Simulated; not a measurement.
# VF6Cs2Tl, PBE: a self-consistent calculation at fixed positions

Program: an electronic-structure code (development build), plane waves with its own PAW datasets. The cell is strained, with displaced atoms. It was generated, and needn't be a real material.

## Input

Lengths are in Å, energies in eV and positions fractional. Keys for the starting density, mixing and convergence are left out.

```yaml
crystal:
  lattice:
    - [0.198442, 4.483557, 4.556011]
    - [4.821427, 0.101329, 4.653124]
    - [4.80358, 4.562824, 0.119176]
  atoms:
    - { symbol: V, position: [0.986357, 0.014084, 0.028372] }
    - { symbol: F, position: [0.769165, 0.242795, 0.207086] }
    - { symbol: F, position: [0.225299, 0.793347, 0.205302] }
    - { symbol: F, position: [0.183935, 0.808348, 0.791385] }
    - { symbol: F, position: [0.788319, 0.210855, 0.79149] }
    - { symbol: F, position: [0.206509, 0.208972, 0.746162] }
    - { symbol: F, position: [0.799503, 0.764129, 0.216825] }
    - { symbol: Cs, position: [0.275738, 0.266026, 0.225692] }
    - { symbol: Cs, position: [0.750576, 0.728819, 0.767169] }
    - { symbol: Tl, position: [0.517055, 0.505301, 0.491785] }
kpoints:
  mp_grid: { grid: [4, 4, 4], shift: [0.5, 0.0, 0.5] }
magnetization:
  spin_polarized: true
  magnetic_field: 16.31
scf:
  occupations: { method: fermi_dirac }
hamiltonian:
  pseudopotentials: { kind: paw }
  xc: pbe
basis:
  ecutwfc: 420
```

## Result

- Free energy: -30557.5731 eV per cell, -3055.7573 eV per atom (its zero depends on the PAW datasets)
- Energy extrapolated to zero smearing: -30557.4864 eV per cell
- Valence electrons: 86
- k-points at the start of the run: 32
- Spin: collinear
- Total spin moment of the cell: about 2.0 μB

Electrons near each atom are the smooth valence density's integral over a sphere (radii in Å: V 1.40, F 0.96, Cs 1.40, Tl 1.40). The spheres may overlap, only waves up to 11 Å⁻¹ are summed, and the values aren't ionic charges. The spin moments are the program's own, from other spheres that don't overlap.

| Atom | Electrons | Spin moment, μB |
|---|---|---|
| V 1 | 12.87 | 1.45 |
| F 2 | 6.72 | 0.02 |
| F 3 | 6.73 | 0.01 |
| F 4 | 6.68 | 0.00 |
| F 5 | 6.71 | 0.00 |
| F 6 | 6.70 | 0.01 |
| F 7 | 6.70 | 0.01 |
| Cs 8 | 6.70 | 0.00 |
| Cs 9 | 6.70 | 0.00 |
| Tl 10 | 11.18 | 0.00 |

Long-wave Fourier components of the smooth valence density, as its integral over the cell times exp(-iG·r), in electrons:

| h k l | d, Å | Re | Im |
|---|---|---|---|
| 1 1 1 | 5.438 | 11.3 | -0.23 |
| 0 1 0 | 5.282 | 7.36 | -0.89 |
| 0 0 1 | 5.258 | 10.1 | -2.05 |
| 1 0 0 | 5.140 | 9.41 | 2.32 |
| 0 1 1 | 4.707 | 22.8 | 1.37 |
| 1 1 0 | 4.541 | 23.3 | -2.27 |
| 1 0 1 | 4.470 | 22.7 | 2.73 |
| 1 2 1 | 3.347 | 14.8 | -4.97 |
| 1 1 2 | 3.307 | 13.0 | 0.18 |
| 1 0 -1 | 3.195 | 13.3 | -0.17 |
| 2 1 1 | 3.191 | 14.4 | -2.02 |
| 0 1 -1 | 3.180 | 12.8 | -1.19 |
| 1 -1 0 | 3.180 | 13.8 | -3.66 |
| 1 2 2 | 2.886 | 0.39 | -0.30 |

This state isn't known to be the ground state.
